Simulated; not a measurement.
# Os2Pt4, a composed functional: a self-consistent calculation at fixed positions

Program: an electronic-structure code (development build), plane waves with its own PAW datasets. The cell is a known structure type with other elements put in, at an estimated volume. It was generated, and needn't be a real material.

## Input

Lengths are in Å, energies in eV and positions fractional. Keys for the starting density, mixing and convergence are left out.

```yaml
crystal:
  lattice:
    - [5.55305755, 0.0, 0.0]
    - [0.0, 3.40486349, 0.0]
    - [0.0, 0.0, 4.85596194]
  atoms:
    - { symbol: Os, position: [0.25, 0.25, 0.1535] }
    - { symbol: Os, position: [0.75, 0.75, 0.8465] }
    - { symbol: Pt, position: [0.058, 0.25, 0.632] }
    - { symbol: Pt, position: [0.442, 0.25, 0.632] }
    - { symbol: Pt, position: [0.558, 0.75, 0.368] }
    - { symbol: Pt, position: [0.942, 0.75, 0.368] }
kpoints:
  mp_grid: { grid: [3, 5, 4], shift: [0.5, 0.0, 0.5] }
magnetization:
  spin_polarized: false
scf:
  occupations: { method: gaussian, width: 0.0562 }
  lower_state_search: "off"
hamiltonian:
  pseudopotentials: { kind: paw }
  xc: { exchange: { rpw86: 0.13, slater: 0.87 }, correlation: pbe }
basis:
  ecutwfc: 420
```

## Result

- Free energy: -71006.9729 eV per cell, -11834.4955 eV per atom (its zero depends on the PAW datasets)
- Energy extrapolated to zero smearing: -71006.9670 eV per cell
- Valence electrons: 104
- k-points at the start of the run: 12
- Spin: not polarised

Electrons near each atom are the smooth valence density's integral over a sphere (radii in Å: Os 1.40, Pt 1.40). The spheres may overlap, only waves up to 11 Å⁻¹ are summed, and the values aren't ionic charges.

| Atom | Electrons |
|---|---|
| Os 1 | 14.92 |
| Os 2 | 14.92 |
| Pt 3 | 18.32 |
| Pt 4 | 18.32 |
| Pt 5 | 18.32 |
| Pt 6 | 18.32 |

Long-wave Fourier components of the smooth valence density, as its integral over the cell times exp(-iG·r), in electrons:

| h k l | d, Å | Re | Im |
|---|---|---|---|
| 0 0 1 | 4.856 | -24.9 | 0.00 |
| 1 0 1 | 3.655 | -4.41 | 0.00 |
| 1 0 -1 | 3.655 | 4.41 | 0.00 |
| 1 1 0 | 2.903 | -32.2 | 0.00 |
| 1 -1 0 | 2.903 | 32.2 | 0.00 |
| 0 1 1 | 2.788 | 15.7 | 0.00 |
| 0 1 -1 | 2.788 | -15.7 | 0.00 |
| 2 0 0 | 2.776 | 13.2 | 0.00 |
| 1 1 1 | 2.491 | 0.39 | 0.00 |
| 1 1 -1 | 2.491 | 0.39 | 0.00 |
| 1 -1 1 | 2.491 | -0.39 | 0.00 |
| 1 -1 -1 | 2.491 | -0.39 | 0.00 |
| 0 0 2 | 2.428 | -7.88 | 0.00 |
| 2 0 1 | 2.410 | -24.8 | 0.00 |

This state isn't known to be the ground state.
